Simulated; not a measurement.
# Yb2Au6, PBE: a self-consistent calculation at fixed positions

Program: an electronic-structure code (development build), plane waves with its own PAW datasets. The cell matches entry 1510516 of the Crystallography Open Database, at 1.010 times its volume per atom.

## Input

Lengths are in Å, energies in eV and positions fractional. Keys for the starting density, mixing and convergence are left out.

```yaml
crystal:
  lattice:
    - [5.999827, 0.0, 0.0]
    - [0.0, 4.944339, 0.0]
    - [0.0, 0.0, 5.093833]
  atoms:
    - { symbol: Yb, position: [0.0, 0.0, 0.655] }
    - { symbol: Yb, position: [0.5, 0.5, 0.345] }
    - { symbol: Au, position: [0.25, 0.0, 0.155] }
    - { symbol: Au, position: [0.75, 0.0, 0.155] }
    - { symbol: Au, position: [0.75, 0.5, 0.845] }
    - { symbol: Au, position: [0.25, 0.5, 0.845] }
    - { symbol: Au, position: [0.0, 0.5, 0.345] }
    - { symbol: Au, position: [0.5, 0.0, 0.655] }
kpoints:
  mp_grid: { grid: [3, 4, 4], shift: [0.0, 0.0, 0.5] }
magnetization:
  spin_polarized: false
scf:
  occupations: { method: fermi_dirac }
  lower_state_search: "off"
hamiltonian:
  pseudopotentials: { kind: paw }
  xc: pbe
basis:
  ecutwfc: 420
```

## Result

- Free energy: -106490.6771 eV per cell, -13311.3346 eV per atom (its zero depends on the PAW datasets)
- Energy extrapolated to zero smearing: -106490.5083 eV per cell
- Valence electrons: 162
- k-points at the start of the run: 12
- Spin: not polarised

Electrons near each atom are the smooth valence density's integral over a sphere (radii in Å: Yb 1.40, Au 1.40). The spheres may overlap, only waves up to 11 Å⁻¹ are summed, and the values aren't ionic charges.

| Atom | Electrons |
|---|---|
| Yb 1 | 22.16 |
| Yb 2 | 22.16 |
| Au 3 | 17.89 |
| Au 4 | 17.89 |
| Au 5 | 17.89 |
| Au 6 | 17.89 |
| Au 7 | 17.89 |
| Au 8 | 17.89 |

Long-wave Fourier components of the smooth valence density, as its integral over the cell times exp(-iG·r), in electrons:

| h k l | d, Å | Re | Im |
|---|---|---|---|
| 0 0 1 | 5.094 | -5.26 | 0.00 |
| 1 0 1 | 3.883 | 0.00 | 7.64 |
| 1 0 -1 | 3.883 | 0.00 | -7.64 |
| 1 1 0 | 3.816 | 9.26 | 0.00 |
| 1 -1 0 | 3.816 | 9.26 | 0.00 |
| 0 1 1 | 3.548 | 0.00 | 7.57 |
| 0 1 -1 | 3.548 | 0.00 | -7.57 |
| 1 1 1 | 3.054 | -5.24 | 0.00 |
| 1 1 -1 | 3.054 | -5.24 | 0.00 |
| 1 -1 1 | 3.054 | -5.24 | 0.00 |
| 1 -1 -1 | 3.054 | -5.24 | 0.00 |
| 2 0 0 | 3.000 | 9.49 | 0.00 |
| 2 0 1 | 2.585 | -50.7 | 0.00 |
| 2 0 -1 | 2.585 | -50.7 | 0.00 |

This state isn't known to be the ground state.
